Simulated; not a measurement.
# Cd6Lu2, PBE: a self-consistent calculation at fixed positions

Program: an electronic-structure code (development build), plane waves with its own PAW datasets. The cell is strained, with displaced atoms. It was generated, and needn't be a real material.

## Input

Lengths are in Å, energies in eV and positions fractional. Keys for the starting density, mixing and convergence are left out.

```yaml
crystal:
  lattice:
    - [3.558137, 5.402199, 0.074752]
    - [3.532101, -5.384524, 0.007178]
    - [-0.054746, -0.030655, -4.799051]
  atoms:
    - { symbol: Cd, position: [0.298896, 0.135687, 0.776133] }
    - { symbol: Cd, position: [0.706307, 0.873791, 0.259394] }
    - { symbol: Cd, position: [0.138021, 0.33449, 0.238694] }
    - { symbol: Cd, position: [0.954043, 0.678882, 0.756139] }
    - { symbol: Lu, position: [0.338325, 0.671588, 0.843083] }
    - { symbol: Lu, position: [0.585537, 0.35137, 0.280354] }
    - { symbol: Cd, position: [0.796081, 0.178296, 0.786831] }
    - { symbol: Cd, position: [0.201071, 0.883034, 0.222669] }
kpoints:
  mp_grid: { grid: [3, 3, 4], shift: [0.5, 0.5, 0.5] }
magnetization:
  spin_polarized: false
scf:
  occupations: { method: fermi_dirac }
  lower_state_search: "off"
hamiltonian:
  pseudopotentials: { kind: paw }
  xc: pbe
basis:
  ecutwfc: 420
```

## Result

- Free energy: -78990.7690 eV per cell, -9873.8461 eV per atom (its zero depends on the PAW datasets)
- Energy extrapolated to zero smearing: -78990.6872 eV per cell
- Valence electrons: 170
- k-points at the start of the run: 18
- Spin: not polarised

Electrons near each atom are the smooth valence density's integral over a sphere (radii in Å: Cd 1.40, Lu 1.40). The spheres may overlap, only waves up to 11 Å⁻¹ are summed, and the values aren't ionic charges.

| Atom | Electrons |
|---|---|
| Cd 1 | 18.92 |
| Cd 2 | 18.77 |
| Cd 3 | 18.85 |
| Cd 4 | 18.91 |
| Lu 5 | 23.02 |
| Lu 6 | 22.82 |
| Cd 7 | 18.77 |
| Cd 8 | 18.98 |

Long-wave Fourier components of the smooth valence density, as its integral over the cell times exp(-iG·r), in electrons:

| h k l | d, Å | Re | Im |
|---|---|---|---|
| 1 0 0 | 5.937 | -1.95 | -15.8 |
| 0 1 0 | 5.911 | 4.76 | -2.38 |
| 1 -1 0 | 5.393 | -8.13 | -7.39 |
| 0 0 1 | 4.798 | 18.0 | -3.50 |
| 1 0 -1 | 3.780 | -7.62 | -25.9 |
| 0 1 -1 | 3.748 | 11.2 | 8.68 |
| 0 1 1 | 3.703 | -9.53 | 7.24 |
| 1 0 1 | 3.685 | 7.68 | -2.09 |
| 1 -1 -1 | 3.607 | -7.47 | 31.6 |
| 1 -1 1 | 3.562 | -8.67 | -11.2 |
| 1 1 0 | 3.544 | 12.1 | 10.8 |
| 2 -1 0 | 3.213 | -13.2 | 1.20 |
| 1 -2 0 | 3.200 | 7.02 | 8.16 |
| 2 0 0 | 2.968 | -34.9 | -5.24 |

This state isn't known to be the ground state.
